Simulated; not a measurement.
# K3Ag3As2, a composed functional: a self-consistent calculation at fixed positions

Program: an electronic-structure code (development build), plane waves with its own PAW datasets. The cell is strained, with displaced atoms. It was generated, and needn't be a real material.

## Input

Lengths are in Å, energies in eV and positions fractional. Keys for the starting density, mixing and convergence are left out.

```yaml
crystal:
  lattice:
    - [2.931319, 5.256534, 0.068353]
    - [-3.055072, 5.327983, -0.003777]
    - [-2.928124, 1.844103, 7.139331]
  atoms:
    - { symbol: K, position: [0.518111, 0.991647, 0.50469] }
    - { symbol: Ag, position: [0.503926, 0.501395, 0.010194] }
    - { symbol: Ag, position: [0.998024, 0.504518, 0.986791] }
    - { symbol: Ag, position: [0.483165, 0.013771, 0.987127] }
    - { symbol: K, position: [0.114198, 0.798064, 0.311748] }
    - { symbol: K, position: [0.921387, 0.184705, 0.711636] }
    - { symbol: As, position: [0.740774, 0.508123, 0.278881] }
    - { symbol: As, position: [0.259231, 0.495963, 0.742977] }
kpoints:
  mp_grid: { grid: [4, 4, 3], shift: [0.5, 0.5, 0.0] }
magnetization:
  spin_polarized: false
scf:
  occupations: { method: fermi_dirac }
  lower_state_search: "off"
hamiltonian:
  pseudopotentials: { kind: paw }
  xc: { exchange: { rpw86: 0.11, rpbe: 0.89 }, correlation: pbe }
basis:
  ecutwfc: 420
```

## Result

- Free energy: -37171.4032 eV per cell, -4646.4254 eV per atom (its zero depends on the PAW datasets)
- Energy extrapolated to zero smearing: -37171.4031 eV per cell
- Valence electrons: 114
- k-points at the start of the run: 24
- Spin: not polarised

Electrons near each atom are the smooth valence density's integral over a sphere (radii in Å: K 1.40, Ag 1.40, As 1.40). The spheres may overlap, only waves up to 11 Å⁻¹ are summed, and the values aren't ionic charges.

| Atom | Electrons |
|---|---|
| K 1 | 7.81 |
| Ag 2 | 18.04 |
| Ag 3 | 18.09 |
| Ag 4 | 18.11 |
| K 5 | 7.86 |
| K 6 | 7.86 |
| As 7 | 14.01 |
| As 8 | 14.18 |

Long-wave Fourier components of the smooth valence density, as its integral over the cell times exp(-iG·r), in electrons:

| h k l | d, Å | Re | Im |
|---|---|---|---|
| 0 0 1 | 7.163 | 36.8 | 2.53 |
| 1 1 0 | 5.122 | -11.3 | -0.85 |
| 0 1 1 | 5.094 | -8.31 | -0.47 |
| 1 0 0 | 5.045 | -13.2 | -1.59 |
| 1 1 1 | 4.771 | -30.6 | -3.31 |
| 0 1 0 | 4.754 | -30.0 | 0.16 |
| 1 0 -1 | 4.600 | -30.0 | -4.54 |
| 1 0 1 | 3.771 | 5.22 | -0.71 |
| 1 1 -1 | 3.746 | 4.78 | 3.69 |
| 0 1 2 | 3.732 | 3.71 | -1.36 |
| 0 0 2 | 3.581 | 16.5 | 6.89 |
| 1 1 2 | 3.357 | -25.2 | -4.43 |
| 0 1 -1 | 3.353 | -28.4 | -3.28 |
| 1 0 -2 | 3.258 | -23.6 | -1.94 |

This state isn't known to be the ground state.
